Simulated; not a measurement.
# Al4Hg2S8, r2SCAN: a self-consistent calculation at fixed positions

Program: an electronic-structure code (development build), plane waves with its own PAW datasets. The cell is a slab in vacuum. It was generated, and needn't be a real material.

## Input

Lengths are in Å, energies in eV and positions fractional. Keys for the starting density, mixing and convergence are left out.

```yaml
crystal:
  lattice:
    - [5.523948, 0.0, 0.0]
    - [-0.003822, -5.582191, 0.0]
    - [0.0, 0.0, 17.631559]
  atoms:
    - { symbol: Al, position: [0.061543, 0.904139, 0.251848] }
    - { symbol: Al, position: [0.597743, 0.390642, 0.523805] }
    - { symbol: Hg, position: [0.501746, 0.403764, 0.244955] }
    - { symbol: Hg, position: [0.067066, 0.856023, 0.534584] }
    - { symbol: Al, position: [0.584319, 0.924821, 0.120551] }
    - { symbol: Al, position: [0.100929, 0.43054, 0.391821] }
    - { symbol: S, position: [0.321099, 0.246062, 0.046612] }
    - { symbol: S, position: [0.835139, 0.703076, 0.30844] }
    - { symbol: S, position: [0.252703, 0.648853, 0.166663] }
    - { symbol: S, position: [0.826358, 0.127411, 0.457312] }
    - { symbol: S, position: [0.797922, 0.614678, 0.038181] }
    - { symbol: S, position: [0.317978, 0.137712, 0.306305] }
    - { symbol: S, position: [0.842429, 0.165409, 0.162964] }
    - { symbol: S, position: [0.389601, 0.638612, 0.452872] }
kpoints:
  mp_grid: { grid: [3, 3, 1], shift: [0.0, 0.5, 0.0] }
magnetization:
  spin_polarized: false
scf:
  occupations: { method: methfessel_paxton, width: 0.254 }
  lower_state_search: "off"
hamiltonian:
  pseudopotentials: { kind: paw }
  xc: r2scan
basis:
  ecutwfc: 500
```

## Result

- Free energy: -37063.8685 eV per cell, -2647.4192 eV per atom (its zero depends on the PAW datasets)
- Energy extrapolated to zero smearing: -37063.8635 eV per cell
- Valence electrons: 100
- k-points at the start of the run: 5
- Spin: not polarised

Electrons near each atom are the smooth valence density's integral over a sphere (radii in Å: Al 1.40, Hg 1.40, S 1.32). The spheres may overlap, only waves up to 11 Å⁻¹ are summed, and the values aren't ionic charges.

| Atom | Electrons |
|---|---|
| Al 1 | 2.86 |
| Al 2 | 2.03 |
| Hg 3 | 18.90 |
| Hg 4 | 18.57 |
| Al 5 | 2.09 |
| Al 6 | 1.91 |
| S 7 | 4.87 |
| S 8 | 5.51 |
| S 9 | 5.38 |
| S 10 | 5.37 |
| S 11 | 4.90 |
| S 12 | 5.80 |
| S 13 | 5.41 |
| S 14 | 5.46 |

Long-wave Fourier components of the smooth valence density, as its integral over the cell times exp(-iG·r), in electrons:

| h k l | d, Å | Re | Im |
|---|---|---|---|
| 0 0 1 | 17.632 | -19.5 | -48.9 |
| 0 0 2 | 8.816 | 4.00 | -11.8 |
| 0 0 3 | 5.877 | -18.2 | 17.6 |
| 0 1 0 | 5.582 | -5.29 | 3.11 |
| 1 0 0 | 5.524 | -0.39 | -6.04 |
| 0 1 1 | 5.322 | -22.5 | 0.52 |
| 0 1 -1 | 5.322 | -0.35 | -27.5 |
| 1 0 1 | 5.271 | -14.4 | 22.8 |
| 1 0 -1 | 5.271 | -14.5 | -10.8 |
| 0 1 2 | 4.716 | 20.0 | 14.8 |
| 0 1 -2 | 4.716 | 13.1 | 20.1 |
| 1 0 2 | 4.681 | 22.3 | -7.70 |
| 1 0 -2 | 4.681 | 26.6 | 2.01 |
| 0 0 4 | 4.408 | 29.6 | -11.3 |

This state isn't known to be the ground state.
